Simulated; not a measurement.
# Ni4Dy4Sn4, a composed functional: a self-consistent calculation at fixed positions

Program: an electronic-structure code (development build), plane waves with its own PAW datasets. The cell is strained, with displaced atoms. It was generated, and needn't be a real material.

## Input

Lengths are in Å, energies in eV and positions fractional. Keys for the starting density, mixing and convergence are left out.

```yaml
crystal:
  lattice:
    - [6.886442, -0.18634, 0.06992]
    - [-0.116603, 4.518652, 0.005619]
    - [0.075212, 0.009658, 8.180429]
  atoms:
    - { symbol: Ni, position: [0.190299, 0.211748, 0.102869] }
    - { symbol: Ni, position: [0.306262, 0.79035, 0.581868] }
    - { symbol: Ni, position: [0.71806, 0.239348, 0.39195] }
    - { symbol: Ni, position: [0.814702, 0.780874, 0.881825] }
    - { symbol: Dy, position: [0.997327, 0.241375, 0.689499] }
    - { symbol: Dy, position: [0.528266, 0.757873, 0.193268] }
    - { symbol: Dy, position: [0.481344, 0.244224, 0.807512] }
    - { symbol: Dy, position: [0.005515, 0.792644, 0.318514] }
    - { symbol: Sn, position: [0.292823, 0.238197, 0.408686] }
    - { symbol: Sn, position: [0.240866, 0.726386, 0.930398] }
    - { symbol: Sn, position: [0.768227, 0.223043, 0.066588] }
    - { symbol: Sn, position: [0.693339, 0.704787, 0.581003] }
kpoints:
  mp_grid: { grid: [3, 4, 3], shift: [0.5, 0.5, 0.5] }
magnetization:
  spin_polarized: false
scf:
  occupations: { method: fermi_dirac }
  lower_state_search: standard
hamiltonian:
  pseudopotentials: { kind: paw }
  xc: { exchange: r2scan, correlation: pbe }
basis:
  ecutwfc: 500
```

## Result

- Free energy: -89984.1903 eV per cell, -7498.6825 eV per atom (its zero depends on the PAW datasets)
- Energy extrapolated to zero smearing: -89983.5781 eV per cell
- Valence electrons: 208
- k-points at the start of the run: 18
- Spin: not polarised

Electrons near each atom are the smooth valence density's integral over a sphere (radii in Å: Ni 1.38, Dy 1.40, Sn 1.40). The spheres may overlap, only waves up to 11 Å⁻¹ are summed, and the values aren't ionic charges.

| Atom | Electrons |
|---|---|
| Ni 1 | 17.51 |
| Ni 2 | 17.57 |
| Ni 3 | 17.52 |
| Ni 4 | 17.52 |
| Dy 5 | 17.79 |
| Dy 6 | 17.86 |
| Dy 7 | 17.86 |
| Dy 8 | 17.85 |
| Sn 9 | 12.45 |
| Sn 10 | 12.40 |
| Sn 11 | 12.47 |
| Sn 12 | 12.44 |

Long-wave Fourier components of the smooth valence density, as its integral over the cell times exp(-iG·r), in electrons:

| h k l | d, Å | Re | Im |
|---|---|---|---|
| 0 0 1 | 8.179 | -2.16 | -1.23 |
| 1 0 0 | 6.878 | -1.46 | 0.87 |
| 1 0 1 | 5.316 | 0.33 | -0.09 |
| 1 0 -1 | 5.215 | -0.30 | 0.51 |
| 0 1 0 | 4.514 | 16.3 | -1.21 |
| 0 0 2 | 4.090 | -3.79 | 4.47 |
| 0 1 1 | 3.957 | 1.83 | -7.53 |
| 0 1 -1 | 3.947 | 1.13 | 2.66 |
| 1 -1 0 | 3.869 | 6.59 | -0.29 |
| 1 1 0 | 3.686 | 3.90 | -6.58 |
| 1 0 2 | 3.546 | -20.9 | -3.01 |
| 1 -1 1 | 3.508 | 14.3 | 4.43 |
| 1 -1 -1 | 3.486 | 13.0 | 5.81 |
| 1 0 -2 | 3.486 | 18.3 | -9.03 |

This state isn't known to be the ground state.
